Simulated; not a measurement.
# PtPd3Si4Ba2, PBEsol: a self-consistent calculation at fixed positions

Program: an electronic-structure code (development build), plane waves with its own PAW datasets. The cell is a crystal's, with a point defect. It was generated, and needn't be a real material.

## Input

Lengths are in Å, energies in eV and positions fractional. Keys for the starting density, mixing and convergence are left out.

```yaml
crystal:
  lattice:
    - [3.272933, 2.67136, 0.013244]
    - [3.31235, -2.71925, 0.007636]
    - [-0.036396, -0.011876, -11.529301]
  atoms:
    - { symbol: Pt, position: [0.132361, 0.215979, 0.99808] }
    - { symbol: Pd, position: [0.807386, 0.820212, 0.491208] }
    - { symbol: Pd, position: [0.808886, 0.741185, 0.985252] }
    - { symbol: Pd, position: [0.213974, 0.244163, 0.496541] }
    - { symbol: Si, position: [0.339936, 0.686018, 0.435341] }
    - { symbol: Si, position: [0.702047, 0.318735, 0.942594] }
    - { symbol: Si, position: [0.678518, 0.323511, 0.575331] }
    - { symbol: Si, position: [0.314456, 0.692805, 0.060946] }
    - { symbol: Ba, position: [0.174168, 0.842072, 0.739264] }
    - { symbol: Ba, position: [0.819497, 0.168297, 0.251577] }
kpoints:
  mp_grid: { grid: [4, 4, 2], shift: [0.0, 0.5, 0.0] }
magnetization:
  spin_polarized: false
scf:
  occupations: { method: fermi_dirac }
  lower_state_search: "off"
hamiltonian:
  pseudopotentials: { kind: paw }
  xc: pbesol
basis:
  ecutwfc: 420
```

## Result

- Free energy: -47317.8647 eV per cell, -4731.7865 eV per atom (its zero depends on the PAW datasets)
- Energy extrapolated to zero smearing: -47317.8095 eV per cell
- Valence electrons: 108
- k-points at the start of the run: 16
- Spin: not polarised

Electrons near each atom are the smooth valence density's integral over a sphere (radii in Å: Pt 1.40, Pd 1.40, Si 1.40, Ba 1.40). The spheres may overlap, only waves up to 11 Å⁻¹ are summed, and the values aren't ionic charges.

| Atom | Electrons |
|---|---|
| Pt 1 | 17.84 |
| Pd 2 | 17.84 |
| Pd 3 | 18.19 |
| Pd 4 | 17.88 |
| Si 5 | 4.12 |
| Si 6 | 5.58 |
| Si 7 | 3.87 |
| Si 8 | 4.01 |
| Ba 9 | 7.40 |
| Ba 10 | 7.39 |

Long-wave Fourier components of the smooth valence density, as its integral over the cell times exp(-iG·r), in electrons:

| h k l | d, Å | Re | Im |
|---|---|---|---|
| 0 0 1 | 11.529 | -0.66 | 0.61 |
| 0 0 2 | 5.765 | 56.4 | 4.58 |
| 0 1 0 | 4.201 | 11.0 | -0.65 |
| 1 0 0 | 4.141 | 23.9 | 2.87 |
| 0 1 -1 | 3.950 | 2.13 | 2.00 |
| 0 1 1 | 3.944 | -11.1 | 1.56 |
| 1 0 -1 | 3.905 | 0.60 | 3.33 |
| 1 0 1 | 3.891 | 11.9 | 4.41 |
| 0 0 3 | 3.843 | 1.00 | 1.22 |
| 0 1 -2 | 3.399 | 4.26 | -0.61 |
| 0 1 2 | 3.391 | -0.68 | 0.09 |
| 1 0 -2 | 3.372 | 17.9 | 0.63 |
| 1 0 2 | 3.354 | 11.5 | 3.63 |
| 1 1 0 | 3.292 | -25.7 | -0.74 |

This state isn't known to be the ground state.
